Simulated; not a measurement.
# Pb2Sr2I4Br2, a composed functional: a self-consistent calculation at fixed positions

Program: an electronic-structure code (development build), plane waves with its own PAW datasets. The cell is a slab in vacuum. It was generated, and needn't be a real material.

## Input

Lengths are in Å, energies in eV and positions fractional. Keys for the starting density, mixing and convergence are left out.

```yaml
crystal:
  lattice:
    - [7.72403, 0.0, 0.0]
    - [0.102313, 14.718134, 0.0]
    - [0.0, 0.0, 19.55980959]
  atoms:
    - { symbol: Pb, position: [0.383274, 0.000621, 0.55910144] }
    - { symbol: Pb, position: [0.368624, 0.499044, 0.56543544] }
    - { symbol: Sr, position: [0.562957, 0.255981, 0.49571026] }
    - { symbol: Sr, position: [0.743433, 0.744391, 0.43456456] }
    - { symbol: I, position: [0.141577, 0.14247, 0.46636949] }
    - { symbol: I, position: [0.144014, 0.648843, 0.46558959] }
    - { symbol: I, position: [0.156956, 0.861079, 0.46339644] }
    - { symbol: I, position: [0.152138, 0.350543, 0.46640147] }
    - { symbol: Br, position: [0.632012, 0.999635, 0.46247406] }
    - { symbol: Br, position: [0.641052, 0.50484, 0.46113526] }
kpoints:
  mp_grid: { grid: [3, 2, 1], shift: [0.0, 0.5, 0.0] }
magnetization:
  spin_polarized: false
scf:
  occupations: { method: cold, width: 0.0652 }
  lower_state_search: "off"
hamiltonian:
  pseudopotentials: { kind: paw }
  xc:
    exchange: { pbe: { weight: 1.0, kappa: 1.018, mu: 0.2155 } }
    correlation: pbesol
efield:
  axis: 3
  dipole_correction: true
  amplitude: 0.3
basis:
  ecutwfc: 420
```

## Result

- Free energy: -66625.4539 eV per cell, -6662.5454 eV per atom (its zero depends on the PAW datasets)
- Energy extrapolated to zero smearing: -66625.4523 eV per cell
- Valence electrons: 130
- k-points at the start of the run: 3
- Spin: not polarised

Electrons near each atom are the smooth valence density's integral over a sphere (radii in Å: Pb 1.40, Sr 1.40, I 1.40, Br 1.40). The spheres may overlap, only waves up to 11 Å⁻¹ are summed, and the values aren't ionic charges.

| Atom | Electrons |
|---|---|
| Pb 1 | 11.86 |
| Pb 2 | 11.82 |
| Sr 3 | 7.87 |
| Sr 4 | 7.85 |
| I 5 | 15.08 |
| I 6 | 15.08 |
| I 7 | 15.08 |
| I 8 | 15.08 |
| Br 9 | 6.05 |
| Br 10 | 6.01 |

Long-wave Fourier components of the smooth valence density, as its integral over the cell times exp(-iG·r), in electrons:

| h k l | d, Å | Re | Im |
|---|---|---|---|
| 0 0 1 | 19.560 | -123 | -11.7 |
| 0 1 0 | 14.718 | 0.69 | -0.28 |
| 0 1 1 | 11.761 | 2.87 | 0.32 |
| 0 1 -1 | 11.761 | -4.59 | 1.77 |
| 0 0 2 | 9.780 | 103 | 22.2 |
| 0 1 2 | 8.146 | -5.12 | -1.85 |
| 0 1 -2 | 8.146 | 7.66 | -4.22 |
| 1 0 0 | 7.724 | 3.75 | -47.2 |
| 0 2 0 | 7.359 | 5.53 | -0.16 |
| 1 0 1 | 7.184 | -3.40 | 32.8 |
| 1 0 -1 | 7.184 | -5.64 | 57.4 |
| 0 2 1 | 6.888 | -4.34 | 12.8 |
| 0 2 -1 | 6.888 | -4.13 | -12.5 |
| 1 1 0 | 6.859 | -5.05 | 5.65 |

This state isn't known to be the ground state.
